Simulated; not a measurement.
# IrO6Sr2Ca, r2SCAN: a self-consistent calculation at fixed positions

Program: an electronic-structure code (development build), plane waves with its own PAW datasets. The cell is a known structure type with other elements put in, at an estimated volume. It was generated, and needn't be a real material.

## Input

Lengths are in Å, energies in eV and positions fractional. Keys for the starting density, mixing and convergence are left out.

```yaml
crystal:
  lattice:
    - [0.0, 4.080897, 4.080897]
    - [4.080897, 0.0, 4.080897]
    - [4.080897, 4.080897, 0.0]
  atoms:
    - { symbol: Ir, position: [0.5, 0.5, 0.5] }
    - { symbol: O, position: [0.7326, 0.2674, 0.2674] }
    - { symbol: O, position: [0.2674, 0.7326, 0.2674] }
    - { symbol: O, position: [0.2674, 0.7326, 0.7326] }
    - { symbol: O, position: [0.7326, 0.2674, 0.7326] }
    - { symbol: O, position: [0.2674, 0.2674, 0.7326] }
    - { symbol: O, position: [0.7326, 0.7326, 0.2674] }
    - { symbol: Sr, position: [0.25, 0.25, 0.25] }
    - { symbol: Sr, position: [0.75, 0.75, 0.75] }
    - { symbol: Ca, position: [0.0, 0.0, 0.0] }
kpoints:
  mp_grid: { grid: [4, 4, 4], shift: [0.0, 0.0, 0.0] }
magnetization:
  spin_polarized: false
scf:
  occupations: { method: fermi_dirac }
  lower_state_search: "off"
hamiltonian:
  pseudopotentials: { kind: paw }
  xc: r2scan
basis:
  ecutwfc: 500
```

## Result

- Free energy: -24299.3042 eV per cell, -2429.9304 eV per atom (its zero depends on the PAW datasets)
- Energy extrapolated to zero smearing: -24299.1955 eV per cell
- Valence electrons: 83
- k-points at the start of the run: 8
- Spin: not polarised

Electrons near each atom are the smooth valence density's integral over a sphere (radii in Å: Ir 1.40, O 0.95, Sr 1.40, Ca 1.40). The spheres may overlap, only waves up to 11 Å⁻¹ are summed, and the values aren't ionic charges.

| Atom | Electrons |
|---|---|
| Ir 1 | 17.20 |
| O 2 | 5.75 |
| O 3 | 5.75 |
| O 4 | 5.75 |
| O 5 | 5.75 |
| O 6 | 5.75 |
| O 7 | 5.75 |
| Sr 8 | 7.95 |
| Sr 9 | 7.95 |
| Ca 10 | 9.05 |

Long-wave Fourier components of the smooth valence density, as the integral over the cell of the density times exp(-iG·r), in electrons:

| h k l | d, Å | Re | Im |
|---|---|---|---|
| 0 0 1 | 4.712 | -9.04 | 0.00 |
| 0 1 0 | 4.712 | -9.04 | 0.00 |
| 1 0 0 | 4.712 | -9.04 | 0.00 |
| 1 1 1 | 4.712 | -9.04 | 0.00 |
| 0 1 1 | 4.081 | 17.5 | 0.00 |
| 1 0 1 | 4.081 | 17.5 | 0.00 |
| 1 1 0 | 4.081 | 17.5 | 0.00 |
| 0 1 -1 | 2.886 | 15.1 | 0.00 |
| 1 0 -1 | 2.886 | 15.1 | 0.00 |
| 1 1 2 | 2.886 | 15.1 | 0.00 |
| 1 2 1 | 2.886 | 15.1 | 0.00 |
| 1 -1 0 | 2.886 | 15.1 | 0.00 |
| 2 1 1 | 2.886 | 15.1 | 0.00 |
| 0 1 2 | 2.461 | -2.26 | 0.00 |

This state isn't known to be the ground state.
